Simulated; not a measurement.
# Ni9O9, PBE: a self-consistent calculation at fixed positions

Program: an electronic-structure code (development build), plane waves with its own PAW datasets. The cell is a slab in vacuum. It was generated, and needn't be a real material.

## Input

Lengths are in Å, energies in eV and positions fractional. Keys for the starting density, mixing and convergence are left out.

```yaml
crystal:
  lattice:
    - [2.916206, 0.0, 0.0]
    - [-1.488659, 2.45273, 0.0]
    - [0.0, 0.0, 31.635083]
  atoms:
    - { symbol: Ni, position: [0.273138, 0.711023, 0.060524] }
    - { symbol: Ni, position: [0.672288, 0.412305, 0.133703] }
    - { symbol: Ni, position: [0.998223, 0.06059, 0.211086] }
    - { symbol: Ni, position: [0.380908, 0.704807, 0.28668] }
    - { symbol: Ni, position: [0.693299, 0.378403, 0.362237] }
    - { symbol: Ni, position: [0.120476, 0.064741, 0.435018] }
    - { symbol: Ni, position: [0.453552, 0.682433, 0.509494] }
    - { symbol: Ni, position: [0.779361, 0.353337, 0.586272] }
    - { symbol: Ni, position: [0.156305, 0.970772, 0.663475] }
    - { symbol: O, position: [0.64516, 0.462338, 0.019291] }
    - { symbol: O, position: [0.928452, 0.074368, 0.096327] }
    - { symbol: O, position: [0.357524, 0.768227, 0.173261] }
    - { symbol: O, position: [0.652351, 0.402654, 0.251624] }
    - { symbol: O, position: [0.030759, 0.002549, 0.325095] }
    - { symbol: O, position: [0.374634, 0.724337, 0.403532] }
    - { symbol: O, position: [0.733563, 0.435935, 0.474499] }
    - { symbol: O, position: [0.059718, 0.943473, 0.550689] }
    - { symbol: O, position: [0.483076, 0.639031, 0.625357] }
kpoints:
  mp_grid: { grid: [7, 7, 1], shift: [0.5, 0.0, 0.0] }
magnetization:
  spin_polarized: false
scf:
  occupations: { method: fermi_dirac }
  lower_state_search: "off"
hamiltonian:
  pseudopotentials: { kind: paw }
  xc: pbe
basis:
  ecutwfc: 420
```

## Result

- Free energy: -57646.9196 eV per cell, -3202.6066 eV per atom (its zero depends on the PAW datasets)
- Energy extrapolated to zero smearing: -57646.6153 eV per cell
- Valence electrons: 216
- k-points at the start of the run: 25
- Spin: not polarised

Electrons near each atom are the smooth valence density's integral over a sphere (radii in Å: Ni 1.38, O 0.95). The spheres may overlap, only waves up to 11 Å⁻¹ are summed, and the values aren't ionic charges.

| Atom | Electrons |
|---|---|
| Ni 1 | 17.89 |
| Ni 2 | 17.99 |
| Ni 3 | 17.86 |
| Ni 4 | 18.18 |
| Ni 5 | 17.93 |
| Ni 6 | 18.44 |
| Ni 7 | 18.27 |
| Ni 8 | 18.16 |
| Ni 9 | 17.42 |
| O 10 | 5.35 |
| O 11 | 5.73 |
| O 12 | 5.67 |
| O 13 | 5.72 |
| O 14 | 5.70 |
| O 15 | 5.76 |
| O 16 | 5.77 |
| O 17 | 5.70 |
| O 18 | 5.66 |

Long-wave Fourier components of the smooth valence density, as its integral over the cell times exp(-iG·r), in electrons:

| h k l | d, Å | Re | Im |
|---|---|---|---|
| 0 0 1 | 31.635 | -51.6 | -69.0 |
| 0 0 2 | 15.818 | 13.9 | -42.3 |
| 0 0 3 | 10.545 | 4.03 | -3.20 |
| 0 0 4 | 7.909 | -17.0 | -10.2 |
| 0 0 5 | 6.327 | -2.66 | -20.7 |
| 0 0 6 | 5.272 | 1.12 | -1.25 |
| 0 0 7 | 4.519 | -9.69 | 0.53 |
| 0 0 8 | 3.954 | -7.73 | -11.2 |
| 0 0 9 | 3.515 | 2.57 | -3.71 |
| 0 0 10 | 3.163 | -4.44 | 6.12 |
| 0 0 11 | 2.876 | -19.8 | -9.85 |
| 0 0 12 | 2.636 | 0.41 | -10.3 |
| 1 -1 0 | 2.520 | 2.00 | -15.0 |
| 1 -1 1 | 2.512 | -2.46 | 4.68 |

This state isn't known to be the ground state.
